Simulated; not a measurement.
# Ru4S8, PBE: a self-consistent calculation at fixed positions

Program: an electronic-structure code (development build), plane waves with its own PAW datasets. The cell is a known structure type with other elements put in, then strained and with its atoms displaced. It was generated, and needn't be a real material.

## Input

Lengths are in Å, energies in eV and positions fractional. Keys for the starting density, mixing and convergence are left out.

```yaml
crystal:
  lattice:
    - [5.653137, -0.002451, 0.011436]
    - [-0.002451, 5.593982, -0.020354]
    - [0.011436, -0.020354, 5.670479]
  atoms:
    - { symbol: Ru, position: [0.012394, 0.007979, 0.997677] }
    - { symbol: Ru, position: [0.509967, 0.009326, 0.477133] }
    - { symbol: Ru, position: [0.487516, 0.498989, 0.003596] }
    - { symbol: Ru, position: [0.99458, 0.489677, 0.503633] }
    - { symbol: S, position: [0.385354, 0.352345, 0.389554] }
    - { symbol: S, position: [0.120048, 0.612686, 0.897526] }
    - { symbol: S, position: [0.892723, 0.103634, 0.601298] }
    - { symbol: S, position: [0.62532, 0.894696, 0.110771] }
    - { symbol: S, position: [0.636763, 0.626081, 0.615852] }
    - { symbol: S, position: [0.881103, 0.372753, 0.120082] }
    - { symbol: S, position: [0.120999, 0.888038, 0.385082] }
    - { symbol: S, position: [0.393037, 0.116427, 0.879432] }
kpoints:
  mp_grid: { grid: [3, 3, 3], shift: [0.0, 0.5, 0.0] }
magnetization:
  spin_polarized: false
scf:
  occupations: { method: fermi_dirac }
  lower_state_search: "off"
hamiltonian:
  pseudopotentials: { kind: paw }
  xc: pbe
basis:
  ecutwfc: 420
```

## Result

- Free energy: -30736.9246 eV per cell, -2561.4104 eV per atom (its zero depends on the PAW datasets)
- Energy extrapolated to zero smearing: -30736.9143 eV per cell
- Valence electrons: 112
- k-points at the start of the run: 14
- Spin: not polarised

Electrons near each atom are the smooth valence density's integral over a sphere (radii in Å: Ru 1.40, S 1.32). The spheres may overlap, only waves up to 11 Å⁻¹ are summed, and the values aren't ionic charges.

| Atom | Electrons |
|---|---|
| Ru 1 | 15.57 |
| Ru 2 | 15.79 |
| Ru 3 | 15.48 |
| Ru 4 | 15.53 |
| S 5 | 5.69 |
| S 6 | 5.60 |
| S 7 | 5.68 |
| S 8 | 5.63 |
| S 9 | 5.52 |
| S 10 | 5.59 |
| S 11 | 5.61 |
| S 12 | 5.60 |

Long-wave Fourier components of the smooth valence density, as its integral over the cell times exp(-iG·r), in electrons:

| h k l | d, Å | Re | Im |
|---|---|---|---|
| 0 0 1 | 5.670 | -0.06 | -2.14 |
| 1 0 0 | 5.653 | 0.35 | -0.29 |
| 0 1 0 | 5.594 | 1.44 | -3.26 |
| 1 0 1 | 4.011 | -0.34 | -1.06 |
| 0 1 -1 | 3.997 | 0.37 | 2.92 |
| 1 0 -1 | 3.995 | -0.56 | -5.03 |
| 1 -1 0 | 3.978 | 0.15 | 0.22 |
| 1 1 0 | 3.975 | -1.04 | 0.28 |
| 0 1 1 | 3.968 | -1.51 | -0.82 |
| 1 -1 1 | 3.269 | 31.2 | 2.62 |
| 1 1 -1 | 3.258 | 32.1 | -0.72 |
| 1 1 1 | 3.251 | 32.6 | 0.66 |
| 1 -1 -1 | 3.244 | 31.0 | -0.66 |
| 0 0 2 | 2.835 | 39.2 | 2.07 |

This state isn't known to be the ground state.
